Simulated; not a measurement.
# NaBr, a composed functional: a self-consistent calculation at fixed positions

Program: an electronic-structure code (development build), plane waves with its own PAW datasets. The cell is a known structure type with other elements put in, at an estimated volume. It was generated, and needn't be a real material.

## Input

Lengths are in Å, energies in eV and positions fractional. Keys for the starting density, mixing and convergence are left out.

```yaml
crystal:
  lattice:
    - [0.0, 2.910936, 2.910936]
    - [2.910936, 0.0, 2.910936]
    - [2.910936, 2.910936, 0.0]
  atoms:
    - { symbol: Na, position: [0.0, 0.0, 0.0] }
    - { symbol: Br, position: [0.5, 0.5, 0.5] }
kpoints:
  mp_grid: { grid: [5, 5, 5], shift: [0.0, 0.0, 0.0] }
magnetization:
  spin_polarized: false
scf:
  occupations: { method: fermi_dirac }
  lower_state_search: "off"
hamiltonian:
  pseudopotentials: { kind: paw }
  xc:
    exchange: { pbe: { weight: 1.0, kappa: 0.804, mu: 0.1823 } }
    correlation: lda
basis:
  ecutwfc: 420
```

## Result

- Free energy: -4299.4540 eV per cell, -2149.7270 eV per atom (its zero depends on the PAW datasets)
- Energy extrapolated to zero smearing: -4299.4540 eV per cell
- Valence electrons: 16
- k-points at the start of the run: 10
- Spin: not polarised

Electrons near each atom are the smooth valence density's integral over a sphere (radii in Å: Na 1.40, Br 1.40). The spheres may overlap, only waves up to 11 Å⁻¹ are summed, and the values aren't ionic charges.

| Atom | Electrons |
|---|---|
| Na 1 | 8.27 |
| Br 2 | 6.18 |

Long-wave Fourier components of the smooth valence density, as its integral over the cell times exp(-iG·r), in electrons:

| h k l | d, Å | Re | Im |
|---|---|---|---|
| 0 0 1 | 3.361 | 3.40 | 0.00 |
| 0 1 0 | 3.361 | 3.40 | 0.00 |
| 1 0 0 | 3.361 | 3.40 | 0.00 |
| 1 1 1 | 3.361 | 3.40 | 0.00 |
| 0 1 1 | 2.911 | 9.33 | 0.00 |
| 1 0 1 | 2.911 | 9.33 | 0.00 |
| 1 1 0 | 2.911 | 9.33 | 0.00 |
| 0 1 -1 | 2.058 | 6.33 | 0.00 |
| 1 0 -1 | 2.058 | 6.33 | 0.00 |
| 1 1 2 | 2.058 | 6.33 | 0.00 |
| 1 -1 0 | 2.058 | 6.33 | 0.00 |
| 1 2 1 | 2.058 | 6.33 | 0.00 |
| 2 1 1 | 2.058 | 6.33 | 0.00 |
| 0 1 2 | 1.755 | 4.53 | 0.00 |

This state isn't known to be the ground state.
